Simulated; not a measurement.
# NiO2H2S, r2SCAN50: a self-consistent calculation at fixed positions

Program: an electronic-structure code (development build), plane waves with its own PAW datasets. The cell is a crystal's, with a point defect. It was generated, and needn't be a real material.

## Input

Lengths are in Å, energies in eV and positions fractional. Keys for the starting density, mixing and convergence are left out.

```yaml
crystal:
  lattice:
    - [3.699028, -0.006308, 0.001908]
    - [-1.854977, 3.211858, -0.020901]
    - [0.00281, -0.03393, 5.392642]
  atoms:
    - { symbol: Ni, position: [0.983625, 0.999332, 0.004003], spin: 2.0 }
    - { symbol: O, position: [0.332062, 0.661468, 0.210835] }
    - { symbol: O, position: [0.673322, 0.343934, 0.786661] }
    - { symbol: H, position: [0.332819, 0.664685, 0.452058] }
    - { symbol: H, position: [0.683615, 0.334397, 0.546093] }
    - { symbol: S, position: [0.925267, 0.071639, 0.499988] }
kpoints:
  mp_grid: { grid: [6, 6, 4], shift: [0, 0, 0] }
magnetization:
  spin_polarized: true
scf:
  occupations: { method: fermi_dirac, width: 0.0229 }
hamiltonian:
  pseudopotentials: { kind: paw }
  xc: r2scan50
total_charge: 1
basis:
  ecutwfc: 500
```

## Result

- Free energy: -7912.0282 eV per cell, -1318.6714 eV per atom (its zero depends on the PAW datasets)
- Energy extrapolated to zero smearing: -7912.0282 eV per cell
- Valence electrons: 37
- k-points at the start of the run: 76
- Spin: collinear
- Total spin moment of the cell: about -1.0 μB

Electrons near each atom are the smooth valence density's integral over a sphere (radii in Å: Ni 1.38, O 0.95, H 0.66, S 1.32). The spheres may overlap, only waves up to 11 Å⁻¹ are summed, and the values aren't ionic charges. The spin moments are the program's own, from other spheres that don't overlap.

| Atom | Electrons | Spin moment, μB |
|---|---|---|
| Ni 1 | 16.40 | 1.90 |
| O 2 | 5.46 | -0.49 |
| O 3 | 5.45 | -0.52 |
| H 4 | 0.55 | 0.07 |
| H 5 | 0.61 | 0.05 |
| S 6 | 4.93 | -0.53 |

Long-wave Fourier components of the smooth valence density, as its integral over the cell times exp(-iG·r), in electrons:

| h k l | d, Å | Re | Im |
|---|---|---|---|
| 0 0 1 | 5.392 | 12.6 | -0.40 |
| 1 -1 0 | 3.209 | 10.3 | 3.50 |
| 0 1 0 | 3.208 | 10.6 | -1.04 |
| 1 0 0 | 3.200 | 11.2 | 2.73 |
| 0 1 -1 | 2.773 | 3.24 | 1.51 |
| 1 -1 1 | 2.767 | 18.4 | -0.71 |
| 1 0 -1 | 2.758 | 17.6 | 0.49 |
| 1 -1 -1 | 2.749 | 3.66 | 0.06 |
| 1 0 1 | 2.745 | 3.03 | 0.12 |
| 0 1 1 | 2.742 | 17.3 | 0.60 |
| 0 0 2 | 2.696 | 7.92 | -0.74 |
| 0 1 -2 | 2.077 | 12.4 | 0.07 |
| 1 -1 2 | 2.072 | 15.8 | 1.36 |
| 1 0 -2 | 2.067 | 16.0 | 1.93 |

This state isn't known to be the ground state.
